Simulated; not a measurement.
# Y2Si4, a composed functional: a self-consistent calculation at fixed positions

Program: an electronic-structure code (development build), plane waves with its own PAW datasets. The cell is a slab in vacuum. It was generated, and needn't be a real material.

## Input

Lengths are in Å, energies in eV and positions fractional. Keys for the starting density, mixing and convergence are left out.

```yaml
crystal:
  lattice:
    - [3.938166, 0.0, 0.0]
    - [0.094527, 4.236332, 0.0]
    - [0.0, 0.0, 22.68918075]
  atoms:
    - { symbol: "Y", position: [0.531544, 0.998897, 0.47885335] }
    - { symbol: "Y", position: [0.024229, 0.989745, 0.62537211] }
    - { symbol: Si, position: [0.607951, 0.505452, 0.37462789] }
    - { symbol: Si, position: [0.024364, 0.49826, 0.52508423] }
    - { symbol: Si, position: [0.05635, 0.521724, 0.41970821] }
    - { symbol: Si, position: [0.608407, 0.49602, 0.57749648] }
kpoints:
  mp_grid: { grid: [5, 4, 1], shift: [0.0, 0.5, 0.0] }
magnetization:
  spin_polarized: false
scf:
  occupations: { method: gaussian, width: 0.1416 }
  lower_state_search: "off"
hamiltonian:
  pseudopotentials: { kind: paw }
  xc: { exchange: rpw86, correlation: pbe }
efield:
  axis: 3
  dipole_correction: true
  amplitude: 0.255
basis:
  ecutwfc: 420
```

## Result

- Free energy: -10364.1425 eV per cell, -1727.3571 eV per atom (its zero depends on the PAW datasets)
- Energy extrapolated to zero smearing: -10364.1134 eV per cell
- Valence electrons: 38
- k-points at the start of the run: 10
- Spin: not polarised

Electrons near each atom are the smooth valence density's integral over a sphere (radii in Å: Y 1.40, Si 1.40). The spheres may overlap, only waves up to 11 Å⁻¹ are summed, and the values aren't ionic charges.

| Atom | Electrons |
|---|---|
| Y 1 | 8.87 |
| Y 2 | 8.82 |
| Si 3 | 3.43 |
| Si 4 | 3.80 |
| Si 5 | 3.67 |
| Si 6 | 3.68 |

Long-wave Fourier components of the smooth valence density, as its integral over the cell times exp(-iG·r), in electrons:

| h k l | d, Å | Re | Im |
|---|---|---|---|
| 0 0 1 | 22.689 | -31.8 | 3.93 |
| 0 0 2 | 11.345 | 17.4 | -4.97 |
| 0 0 3 | 7.563 | -3.21 | 2.35 |
| 0 0 4 | 5.672 | -3.97 | 2.35 |
| 0 0 5 | 4.538 | 3.14 | -6.49 |
| 0 1 0 | 4.236 | 5.69 | 0.80 |
| 0 1 1 | 4.164 | -4.88 | 4.47 |
| 0 1 -1 | 4.164 | -4.68 | -5.69 |
| 0 1 2 | 3.969 | 2.76 | -6.08 |
| 0 1 -2 | 3.969 | 2.58 | 6.41 |
| 1 0 0 | 3.937 | 0.61 | 1.95 |
| 1 0 1 | 3.879 | 1.68 | 3.48 |
| 1 0 -1 | 3.879 | -0.01 | -6.99 |
| 0 0 6 | 3.781 | 1.97 | 7.98 |

This state isn't known to be the ground state.
